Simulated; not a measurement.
# Ge2Cl6Rb2, PBE: a self-consistent calculation at fixed positions

Program: an electronic-structure code (development build), plane waves with its own PAW datasets. The cell matches entry 7221358 of the Crystallography Open Database, at 0.981 times its volume per atom.

## Input

Lengths are in Å, energies in eV and positions fractional. Keys for the starting density, mixing and convergence are left out.

```yaml
crystal:
  lattice:
    - [7.937001, 0.0, 0.0]
    - [0.0, 6.896686, 0.0]
    - [-1.621332, 0.0, 5.530196]
  atoms:
    - { symbol: Ge, position: [0.1205, 0.25, 0.0738] }
    - { symbol: Ge, position: [0.8795, 0.75, 0.9262] }
    - { symbol: Cl, position: [0.1256, 0.25, 0.6761] }
    - { symbol: Cl, position: [0.8744, 0.75, 0.3239] }
    - { symbol: Cl, position: [0.3233, 0.0062, 0.1878] }
    - { symbol: Cl, position: [0.6767, 0.5062, 0.8122] }
    - { symbol: Cl, position: [0.6767, 0.9938, 0.8122] }
    - { symbol: Cl, position: [0.3233, 0.4938, 0.1878] }
    - { symbol: Rb, position: [0.7057, 0.25, 0.3257] }
    - { symbol: Rb, position: [0.2943, 0.75, 0.6743] }
kpoints:
  mp_grid: { grid: [3, 3, 3], shift: [0.0, 0.0, 0.5] }
magnetization:
  spin_polarized: false
scf:
  occupations: { method: fermi_dirac }
  lower_state_search: "off"
hamiltonian:
  pseudopotentials: { kind: paw }
  xc: pbe
basis:
  ecutwfc: 420
```

## Result

- Free energy: -21614.8475 eV per cell, -2161.4848 eV per atom (its zero depends on the PAW datasets)
- Energy extrapolated to zero smearing: -21614.8475 eV per cell
- Valence electrons: 88
- k-points at the start of the run: 10
- Spin: not polarised

Electrons near each atom are the smooth valence density's integral over a sphere (radii in Å: Ge 1.40, Cl 1.28, Rb 1.40). The spheres may overlap, only waves up to 11 Å⁻¹ are summed, and the values aren't ionic charges.

| Atom | Electrons |
|---|---|
| Ge 1 | 12.83 |
| Ge 2 | 12.83 |
| Cl 3 | 6.23 |
| Cl 4 | 6.23 |
| Cl 5 | 6.24 |
| Cl 6 | 6.24 |
| Cl 7 | 6.24 |
| Cl 8 | 6.24 |
| Rb 9 | 7.44 |
| Rb 10 | 7.44 |

Long-wave Fourier components of the smooth valence density, as its integral over the cell times exp(-iG·r), in electrons:

| h k l | d, Å | Re | Im |
|---|---|---|---|
| 1 0 0 | 7.616 | 12.2 | 0.00 |
| 0 0 1 | 5.530 | 19.0 | 0.00 |
| 1 0 -1 | 5.229 | 17.3 | 0.00 |
| 1 1 0 | 5.112 | -12.3 | 0.00 |
| 1 -1 0 | 5.112 | 12.3 | 0.00 |
| 0 1 1 | 4.314 | -12.2 | 0.00 |
| 0 1 -1 | 4.314 | 12.2 | 0.00 |
| 1 1 -1 | 4.167 | -17.9 | 0.00 |
| 1 -1 -1 | 4.167 | 17.9 | 0.00 |
| 1 0 1 | 3.975 | 2.42 | 0.00 |
| 2 0 0 | 3.808 | -19.0 | 0.00 |
| 2 0 -1 | 3.653 | -5.55 | 0.00 |
| 0 2 0 | 3.448 | -22.0 | 0.00 |
| 1 1 1 | 3.444 | -13.1 | 0.00 |

This state isn't known to be the ground state.
